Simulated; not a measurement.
# FOs3, LDA with spin-orbit coupling: a self-consistent calculation at fixed positions

Program: an electronic-structure code (development build), plane waves with its own PAW datasets. The cell is a known structure type with other elements put in, at an estimated volume. It was generated, and needn't be a real material.

## Input

Lengths are in Å, energies in eV and positions fractional. Keys for the starting density, mixing and convergence are left out.

```yaml
crystal:
  lattice:
    - [3.71608956, 0.0, 0.0]
    - [0.0, 3.71608956, 0.0]
    - [0.0, 0.0, 3.76024788]
  atoms:
    - { symbol: F, position: [0.0, 0.0, 0.0] }
    - { symbol: Os, position: [0.5, 0.5, 0.0], spin: 2, spin_axis: [0.0, 0.0, 1.0] }
    - { symbol: Os, position: [0.0, 0.5, 0.5], spin: 2, spin_axis: [0.0, 0.0, 1.0] }
    - { symbol: Os, position: [0.5, 0.0, 0.5], spin: 2, spin_axis: [0.0, 0.0, 1.0] }
kpoints:
  mp_grid: { grid: [5, 5, 5], shift: [0.5, 0.5, 0.5] }
magnetization:
  noncollinear: true
  spin_orbit: true
scf:
  occupations: { method: fermi_dirac }
hamiltonian:
  pseudopotentials: { kind: paw_fr }
  xc: lda
basis:
  ecutwfc: 420
```

## Result

- Free energy: -34225.9251 eV per cell, -8556.4813 eV per atom (its zero depends on the PAW datasets)
- Energy extrapolated to zero smearing: -34225.8193 eV per cell
- Valence electrons: 55
- k-points at the start of the run: 18
- Spin: spinor wavefunctions, with every site's spin moment under 0.01 μB

Electrons near each atom are the smooth valence density's integral over a sphere (radii in Å: F 0.96, Os 1.40). The spheres may overlap, only waves up to 11 Å⁻¹ are summed, and the values aren't ionic charges.

| Atom | Electrons |
|---|---|
| F 1 | 6.66 |
| Os 2 | 15.04 |
| Os 3 | 15.07 |
| Os 4 | 15.07 |

Long-wave Fourier components of the smooth valence density, as its integral over the cell times exp(-iG·r), in electrons:

| h k l | d, Å | Re | Im |
|---|---|---|---|
| 0 0 1 | 3.760 | -5.05 | 0.00 |
| 0 1 0 | 3.716 | -4.98 | 0.00 |
| 1 0 0 | 3.716 | -4.98 | 0.00 |
| 0 1 1 | 2.643 | -2.75 | 0.00 |
| 0 1 -1 | 2.643 | -2.75 | 0.00 |
| 1 0 1 | 2.643 | -2.75 | 0.00 |
| 1 0 -1 | 2.643 | -2.75 | 0.00 |
| 1 1 0 | 2.628 | -2.71 | 0.00 |
| 1 -1 0 | 2.628 | -2.71 | 0.00 |
| 1 1 1 | 2.154 | 21.7 | 0.00 |
| 1 1 -1 | 2.154 | 21.7 | 0.00 |
| 1 -1 1 | 2.154 | 21.7 | 0.00 |
| 1 -1 -1 | 2.154 | 21.7 | 0.00 |
| 0 0 2 | 1.880 | 17.2 | 0.00 |

This state isn't known to be the ground state.
